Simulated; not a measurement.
# Pr2Fe2O6, r2SCAN: a self-consistent calculation at fixed positions

Program: an electronic-structure code (development build), plane waves with its own PAW datasets. The cell is a known structure type with other elements put in, at an estimated volume. It was generated, and needn't be a real material.

## Input

Lengths are in Å, energies in eV and positions fractional. Keys for the starting density, mixing and convergence are left out.

```yaml
crystal:
  lattice:
    - [2.765389, 4.789793, 0.0]
    - [-2.765389, 4.789793, 0.0]
    - [0.0, -3.193192, 4.943973]
  atoms:
    - { symbol: Pr, position: [0.2105, 0.2105, 0.6315] }
    - { symbol: Pr, position: [0.7105, 0.7105, 0.1315] }
    - { symbol: Fe, position: [0.0, 0.0, 0.0] }
    - { symbol: Fe, position: [0.5, 0.5, 0.5] }
    - { symbol: O, position: [0.1205, 0.3997, 0.3135] }
    - { symbol: O, position: [0.7933, 0.1205, 0.3135] }
    - { symbol: O, position: [0.3997, 0.7933, 0.3135] }
    - { symbol: O, position: [0.2933, 0.8997, 0.8135] }
    - { symbol: O, position: [0.8997, 0.6205, 0.8135] }
    - { symbol: O, position: [0.6205, 0.2933, 0.8135] }
kpoints:
  mp_grid: { grid: [4, 4, 4], shift: [0.0, 0.0, 0.5] }
magnetization:
  spin_polarized: false
scf:
  occupations: { method: fermi_dirac }
  lower_state_search: standard
hamiltonian:
  pseudopotentials: { kind: paw }
  xc: r2scan
basis:
  ecutwfc: 500
```

## Result

- Free energy: -26285.3879 eV per cell, -2628.5388 eV per atom (its zero depends on the PAW datasets)
- Energy extrapolated to zero smearing: -26285.2208 eV per cell
- Valence electrons: 94
- k-points at the start of the run: 10
- Spin: not polarised

Electrons near each atom are the smooth valence density's integral over a sphere (radii in Å: Pr 1.40, Fe 1.40, O 0.95). The spheres may overlap, only waves up to 11 Å⁻¹ are summed, and the values aren't ionic charges.

| Atom | Electrons |
|---|---|
| Pr 1 | 10.65 |
| Pr 2 | 10.65 |
| Fe 3 | 15.43 |
| Fe 4 | 15.43 |
| O 5 | 5.69 |
| O 6 | 5.69 |
| O 7 | 5.69 |
| O 8 | 5.69 |
| O 9 | 5.69 |
| O 10 | 5.69 |

Long-wave Fourier components of the smooth valence density, as the integral over the cell of the density times exp(-iG·r), in electrons:

| h k l | d, Å | Re | Im |
|---|---|---|---|
| 0 1 -1 | 4.024 | 14.5 | 10.4 |
| 1 0 -1 | 4.024 | 14.5 | 10.4 |
| 1 1 0 | 4.024 | 14.5 | -10.4 |
| 1 1 -2 | 2.932 | 25.0 | -8.58 |
| 0 1 1 | 2.932 | 25.0 | 8.58 |
| 1 0 1 | 2.932 | 25.0 | 8.58 |
| 1 2 -1 | 2.765 | 19.3 | 0.00 |
| 2 1 -1 | 2.765 | 19.3 | 0.00 |
| 1 -1 0 | 2.765 | 19.3 | 0.00 |
| 0 0 2 | 2.472 | 3.18 | 8.66 |
| 1 2 -2 | 2.413 | -17.4 | -7.34 |
| 2 1 -2 | 2.413 | 17.4 | 7.34 |
| 1 2 0 | 2.413 | 17.4 | -7.34 |
| 1 -1 1 | 2.413 | 17.4 | -7.34 |

This state isn't known to be the ground state. Spin polarisation was switched off, and a magnetic state may lie much lower.
